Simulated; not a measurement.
# B2Co3Y, HSE06: a self-consistent calculation at fixed positions

Program: an electronic-structure code (development build), plane waves with its own PAW datasets. The cell is strained, with displaced atoms. It was generated, and needn't be a real material.

## Input

Lengths are in Å, energies in eV and positions fractional. Keys for the starting density, mixing and convergence are left out.

```yaml
crystal:
  lattice:
    - [2.513231, 4.425704, -0.006676]
    - [-2.582658, 4.465788, 0.000203]
    - [-0.004144, -0.002252, 3.02353]
  atoms:
    - { symbol: B, position: [0.315448, 0.349581, 0.999634], spin: 0.0 }
    - { symbol: B, position: [0.681989, 0.671037, 0.984251], spin: 0.0 }
    - { symbol: Co, position: [0.498898, 0.512971, 0.501505], spin: 3.0 }
    - { symbol: Co, position: [0.501569, 0.983554, 0.483423], spin: -3.0 }
    - { symbol: Co, position: [0.021416, 0.510691, 0.492604], spin: 3.0 }
    - { symbol: "Y", position: [0.022581, 0.989572, 0.037714], spin: 0.0 }
kpoints:
  mp_grid: { grid: [4, 4, 6], shift: [0, 0, 0] }
magnetization:
  spin_polarized: true
scf:
  occupations: { method: fermi_dirac }
hamiltonian:
  pseudopotentials: { kind: paw }
  xc: hse06
basis:
  ecutwfc: 420
```

## Result

- Free energy: -19537.1422 eV per cell, -3256.1904 eV per atom (its zero depends on the PAW datasets)
- Energy extrapolated to zero smearing: -19537.1206 eV per cell
- Valence electrons: 68
- k-points at the start of the run: 52
- Spin: collinear
- Total spin moment of the cell: about 1.0 μB

Electrons near each atom are the smooth valence density's integral over a sphere (radii in Å: B 1.15, Co 1.39, Y 1.40). The spheres may overlap, only waves up to 11 Å⁻¹ are summed, and the values aren't ionic charges. The spin moments are the program's own, from other spheres that don't overlap.

| Atom | Electrons | Spin moment, μB |
|---|---|---|
| B 1 | 2.97 | -0.04 |
| B 2 | 2.94 | -0.01 |
| Co 3 | 17.15 | 1.45 |
| Co 4 | 17.19 | -1.46 |
| Co 5 | 17.41 | 1.28 |
| Y 6 | 9.00 | -0.07 |

Long-wave Fourier components of the smooth valence density, as its integral over the cell times exp(-iG·r), in electrons:

| h k l | d, Å | Re | Im |
|---|---|---|---|
| 0 1 0 | 4.451 | -9.44 | 4.38 |
| 1 1 0 | 4.445 | -9.21 | 0.03 |
| 1 0 0 | 4.391 | -9.07 | -3.03 |
| 0 0 1 | 3.023 | -30.0 | -2.90 |
| 1 2 0 | 2.579 | -5.44 | -3.84 |
| 1 -1 0 | 2.548 | -5.46 | 2.41 |
| 2 1 0 | 2.545 | -4.87 | 4.55 |
| 0 1 1 | 2.503 | 14.5 | -4.33 |
| 1 1 -1 | 2.502 | 13.9 | -1.39 |
| 0 1 -1 | 2.499 | 14.3 | -0.77 |
| 1 1 1 | 2.498 | 13.9 | 0.17 |
| 1 0 -1 | 2.494 | 14.8 | 1.39 |
| 1 0 1 | 2.487 | 14.2 | 0.49 |
| 0 2 0 | 2.225 | 33.5 | -0.35 |

This state isn't known to be the ground state.
